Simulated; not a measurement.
# S2CuCs, a composed functional: a self-consistent calculation at fixed positions

Program: an electronic-structure code (development build), plane waves with its own PAW datasets. The cell is disordered. It was generated, and needn't be a real material.

## Input

Lengths are in Å, energies in eV and positions fractional. Keys for the starting density, mixing and convergence are left out.

```yaml
crystal:
  lattice:
    - [4.165394, 0.452863, -0.150174]
    - [0.112249, 5.300688, -0.809664]
    - [-0.09245, 0.027212, 4.837667]
  atoms:
    - { symbol: S, position: [0.297063, 0.188487, 0.862084] }
    - { symbol: S, position: [0.286291, 0.455303, 0.31393] }
    - { symbol: Cu, position: [0.682355, 0.483597, 0.760836] }
    - { symbol: Cs, position: [0.720865, 0.920307, 0.333268] }
kpoints:
  mp_grid: { grid: [4, 4, 4], shift: [0.5, 0.5, 0.5] }
magnetization:
  spin_polarized: false
scf:
  occupations: { method: fermi_dirac }
  lower_state_search: "off"
hamiltonian:
  pseudopotentials: { kind: paw }
  xc: { exchange: { rpbe: 0.56, slater: 0.44 }, correlation: lyp }
basis:
  ecutwfc: 420
```

## Result

- Free energy: -13920.9190 eV per cell, -3480.2298 eV per atom (its zero depends on the PAW datasets)
- Energy extrapolated to zero smearing: -13920.8874 eV per cell
- Valence electrons: 40
- k-points at the start of the run: 32
- Spin: not polarised

Electrons near each atom are the smooth valence density's integral over a sphere (radii in Å: S 1.32, Cu 1.40, Cs 1.40). The spheres may overlap, only waves up to 11 Å⁻¹ are summed, and the values aren't ionic charges.

| Atom | Electrons |
|---|---|
| S 1 | 5.11 |
| S 2 | 5.13 |
| Cu 3 | 18.06 |
| Cs 4 | 6.73 |

Long-wave Fourier components of the smooth valence density, as its integral over the cell times exp(-iG·r), in electrons:

| h k l | d, Å | Re | Im |
|---|---|---|---|
| 0 1 0 | 5.263 | -14.5 | -4.48 |
| 0 0 1 | 4.784 | -0.60 | 11.2 |
| 1 0 0 | 4.153 | -9.65 | 12.1 |
| 0 1 -1 | 3.816 | -5.87 | 12.0 |
| 1 1 0 | 3.482 | 2.01 | -7.38 |
| 0 1 1 | 3.317 | 3.92 | -16.5 |
| 1 0 -1 | 3.193 | 10.8 | 4.25 |
| 1 0 1 | 3.082 | -11.6 | -6.94 |
| 1 -1 0 | 3.076 | 8.94 | -10.3 |
| 1 1 -1 | 2.995 | -17.1 | -10.3 |
| 1 1 1 | 2.664 | 15.3 | 4.09 |
| 1 -1 1 | 2.655 | 17.8 | 0.61 |
| 0 2 0 | 2.632 | 14.8 | 4.29 |
| 1 -1 -1 | 2.525 | -16.1 | -7.08 |

This state isn't known to be the ground state.
